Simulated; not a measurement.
# TiO3Ca, HSE06: a self-consistent calculation at fixed positions

Program: an electronic-structure code (development build), plane waves with its own PAW datasets. The cell is a known structure type with other elements put in, then strained and with its atoms displaced. It was generated, and needn't be a real material.

## Input

Lengths are in Å, energies in eV and positions fractional. Keys for the starting density, mixing and convergence are left out.

```yaml
crystal:
  lattice:
    - [3.805408, -0.119586, 0.016704]
    - [-0.119586, 3.748, -0.054778]
    - [0.016704, -0.054778, 3.711756]
  atoms:
    - { symbol: Ti, position: [0.493153, 0.494351, 0.50123] }
    - { symbol: O, position: [0.500021, 0.486349, 0.979127] }
    - { symbol: O, position: [0.002136, 0.497094, 0.485427] }
    - { symbol: O, position: [0.494306, 0.009448, 0.502066] }
    - { symbol: Ca, position: [0.011073, 0.008796, 0.000488] }
kpoints:
  mp_grid: { grid: [3, 3, 3], shift: [0, 0, 0] }
magnetization:
  spin_polarized: false
scf:
  occupations: { method: fermi_dirac, width: 0.0291 }
hamiltonian:
  pseudopotentials: { kind: paw }
  xc: hse06
basis:
  ecutwfc: 420
```

## Result

The hybrid ran on the mesh above. Its free energy and density were then corrected to a 5×5×5 mesh, by adding the change that a PBE run showed between the two meshes.

- Free energy: -6026.3611 eV per cell, -1205.2722 eV per atom (its zero depends on the PAW datasets)
- Valence electrons: 40
- k-points at the start of the run: 14
- Spin: not polarised

Electrons near each atom are the smooth valence density's integral over a sphere (radii in Å: Ti 1.40, O 0.95, Ca 1.40). The spheres may overlap, only waves up to 11 Å⁻¹ are summed, and the values aren't ionic charges.

| Atom | Electrons |
|---|---|
| Ti 1 | 12.90 |
| O 2 | 5.89 |
| O 3 | 5.84 |
| O 4 | 5.86 |
| Ca 5 | 8.40 |

Long-wave Fourier components of the smooth valence density, as its integral over the cell times exp(-iG·r), in electrons:

| h k l | d, Å | Re | Im |
|---|---|---|---|
| 1 0 0 | 3.800 | -6.85 | -1.09 |
| 0 1 0 | 3.741 | -6.80 | -1.51 |
| 0 0 1 | 3.711 | -6.81 | 0.32 |
| 1 -1 0 | 2.754 | 7.51 | -0.67 |
| 0 1 -1 | 2.674 | 7.29 | 0.12 |
| 1 0 1 | 2.665 | 7.31 | -0.93 |
| 1 0 -1 | 2.645 | 7.27 | 1.20 |
| 0 1 1 | 2.597 | 7.17 | -0.26 |
| 1 1 0 | 2.586 | 7.01 | 0.32 |
| 1 -1 1 | 2.240 | 9.40 | 0.61 |
| 1 -1 -1 | 2.184 | 8.98 | -0.93 |
| 1 1 -1 | 2.136 | 8.81 | -1.42 |
| 1 1 1 | 2.107 | 8.54 | 0.06 |
| 2 0 0 | 1.900 | 16.2 | 0.05 |

This state isn't known to be the ground state.
